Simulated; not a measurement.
# Ga4Au4Ca4, a composed functional: a self-consistent calculation at fixed positions

Program: an electronic-structure code (development build), plane waves with its own PAW datasets. The cell is strained, with displaced atoms. It was generated, and needn't be a real material.

## Input

Lengths are in Å, energies in eV and positions fractional. Keys for the starting density, mixing and convergence are left out.

```yaml
crystal:
  lattice:
    - [7.317705, 0.001766, -0.034642]
    - [0.001102, 4.456532, -0.009771]
    - [-0.036788, -0.016636, 7.631486]
  atoms:
    - { symbol: Ga, position: [0.173701, 0.242209, 0.094025] }
    - { symbol: Ga, position: [0.310375, 0.691588, 0.584717] }
    - { symbol: Ga, position: [0.680106, 0.225764, 0.408584] }
    - { symbol: Ga, position: [0.818324, 0.813449, 0.928876] }
    - { symbol: Au, position: [0.280671, 0.278156, 0.436012] }
    - { symbol: Au, position: [0.183183, 0.770953, 0.911415] }
    - { symbol: Au, position: [0.830545, 0.185566, 0.084185] }
    - { symbol: Au, position: [0.690512, 0.691908, 0.605046] }
    - { symbol: Ca, position: [0.001979, 0.269416, 0.714311] }
    - { symbol: Ca, position: [0.468512, 0.758413, 0.228703] }
    - { symbol: Ca, position: [0.492465, 0.260745, 0.811876] }
    - { symbol: Ca, position: [0.995884, 0.751402, 0.317984] }
kpoints:
  mp_grid: { grid: [3, 4, 3], shift: [0.5, 0.0, 0.5] }
magnetization:
  spin_polarized: false
scf:
  occupations: { method: fermi_dirac }
  lower_state_search: "off"
hamiltonian:
  pseudopotentials: { kind: paw }
  xc: { exchange: { slater: 0.27, rpw86: 0.73 }, correlation: lda }
basis:
  ecutwfc: 420
```

## Result

- Free energy: -75374.9744 eV per cell, -6281.2479 eV per atom (its zero depends on the PAW datasets)
- Energy extrapolated to zero smearing: -75374.8679 eV per cell
- Valence electrons: 168
- k-points at the start of the run: 19
- Spin: not polarised

Electrons near each atom are the smooth valence density's integral over a sphere (radii in Å: Ga 1.40, Au 1.40, Ca 1.40). The spheres may overlap, only waves up to 11 Å⁻¹ are summed, and the values aren't ionic charges.

| Atom | Electrons |
|---|---|
| Ga 1 | 12.26 |
| Ga 2 | 12.54 |
| Ga 3 | 12.10 |
| Ga 4 | 12.85 |
| Au 5 | 18.16 |
| Au 6 | 18.02 |
| Au 7 | 18.32 |
| Au 8 | 17.97 |
| Ca 9 | 8.59 |
| Ca 10 | 8.51 |
| Ca 11 | 8.50 |
| Ca 12 | 8.56 |

Long-wave Fourier components of the smooth valence density, as its integral over the cell times exp(-iG·r), in electrons:

| h k l | d, Å | Re | Im |
|---|---|---|---|
| 0 0 1 | 7.631 | -0.71 | 2.37 |
| 1 0 0 | 7.317 | 7.03 | -3.63 |
| 1 0 -1 | 5.307 | 27.7 | 5.71 |
| 1 0 1 | 5.257 | 26.5 | 0.98 |
| 0 1 0 | 4.457 | 1.43 | -1.05 |
| 0 1 -1 | 3.856 | 40.6 | 7.24 |
| 0 1 1 | 3.841 | -3.45 | -6.54 |
| 0 0 2 | 3.816 | 23.9 | 0.91 |
| 1 1 0 | 3.807 | 6.90 | 6.26 |
| 1 -1 0 | 3.805 | 8.20 | 11.4 |
| 2 0 0 | 3.659 | -39.7 | -0.89 |
| 1 1 -1 | 3.418 | 11.1 | 3.07 |
| 1 -1 -1 | 3.407 | -14.4 | -0.55 |
| 1 -1 1 | 3.404 | -2.03 | 5.67 |

This state isn't known to be the ground state.
